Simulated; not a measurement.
# Tl2S4Cr, a composed functional: a self-consistent calculation at fixed positions

Program: an electronic-structure code (development build), plane waves with its own PAW datasets. The cell is a crystal's, with a point defect. It was generated, and needn't be a real material.

## Input

Lengths are in Å, energies in eV and positions fractional. Keys for the starting density, mixing and convergence are left out.

```yaml
crystal:
  lattice:
    - [5.302718, 3.0549, 0.026487]
    - [-1.769623, 3.058451, 0.041246]
    - [1.752332, 1.107856, 7.233153]
  atoms:
    - { symbol: Tl, position: [0.328472, 0.448069, 0.508113] }
    - { symbol: Tl, position: [0.830614, 0.967202, 0.495922] }
    - { symbol: S, position: [0.133719, 0.515157, 0.175906] }
    - { symbol: S, position: [0.639323, 0.956707, 0.145228] }
    - { symbol: Cr, position: [0.978893, 0.946017, 0.011022] }
    - { symbol: S, position: [0.417545, 0.955667, 0.800773] }
    - { symbol: S, position: [0.876602, 0.504738, 0.808147] }
kpoints:
  mp_grid: { grid: [3, 5, 3], shift: [0.0, 0.0, 0.5] }
magnetization:
  spin_polarized: false
scf:
  occupations: { method: fermi_dirac }
  lower_state_search: "off"
hamiltonian:
  pseudopotentials: { kind: paw }
  xc: { exchange: { b88: 0.49, pbe: 0.51 }, correlation: pbesol }
basis:
  ecutwfc: 420
```

## Result

- Free energy: -29973.4063 eV per cell, -4281.9152 eV per atom (its zero depends on the PAW datasets)
- Energy extrapolated to zero smearing: -29973.3106 eV per cell
- Valence electrons: 64
- k-points at the start of the run: 23
- Spin: not polarised

Electrons near each atom are the smooth valence density's integral over a sphere (radii in Å: Tl 1.40, S 1.32, Cr 1.40). The spheres may overlap, only waves up to 11 Å⁻¹ are summed, and the values aren't ionic charges.

| Atom | Electrons |
|---|---|
| Tl 1 | 11.20 |
| Tl 2 | 11.22 |
| S 3 | 5.19 |
| S 4 | 5.28 |
| Cr 5 | 13.54 |
| S 6 | 5.04 |
| S 7 | 5.18 |

Long-wave Fourier components of the smooth valence density, as its integral over the cell times exp(-iG·r), in electrons:

| h k l | d, Å | Re | Im |
|---|---|---|---|
| 0 0 1 | 7.223 | -0.89 | 0.48 |
| 1 0 0 | 5.876 | 11.7 | 2.64 |
| 1 0 1 | 5.348 | 10.9 | 0.31 |
| 1 0 -1 | 4.039 | 10.4 | 4.49 |
| 0 0 2 | 3.611 | 18.3 | -3.57 |
| 1 0 2 | 3.551 | 8.91 | 1.04 |
| 0 1 0 | 3.533 | 9.58 | 4.70 |
| 0 1 1 | 3.203 | 9.50 | 4.12 |
| 0 1 -1 | 3.144 | 8.58 | 5.76 |
| 1 -1 0 | 3.039 | 11.4 | 9.83 |
| 2 0 1 | 3.033 | 7.60 | -9.07 |
| 1 1 0 | 3.017 | 4.06 | 17.9 |
| 1 1 1 | 2.961 | 8.33 | -9.37 |
| 2 0 0 | 2.938 | 2.14 | 13.6 |

This state isn't known to be the ground state.
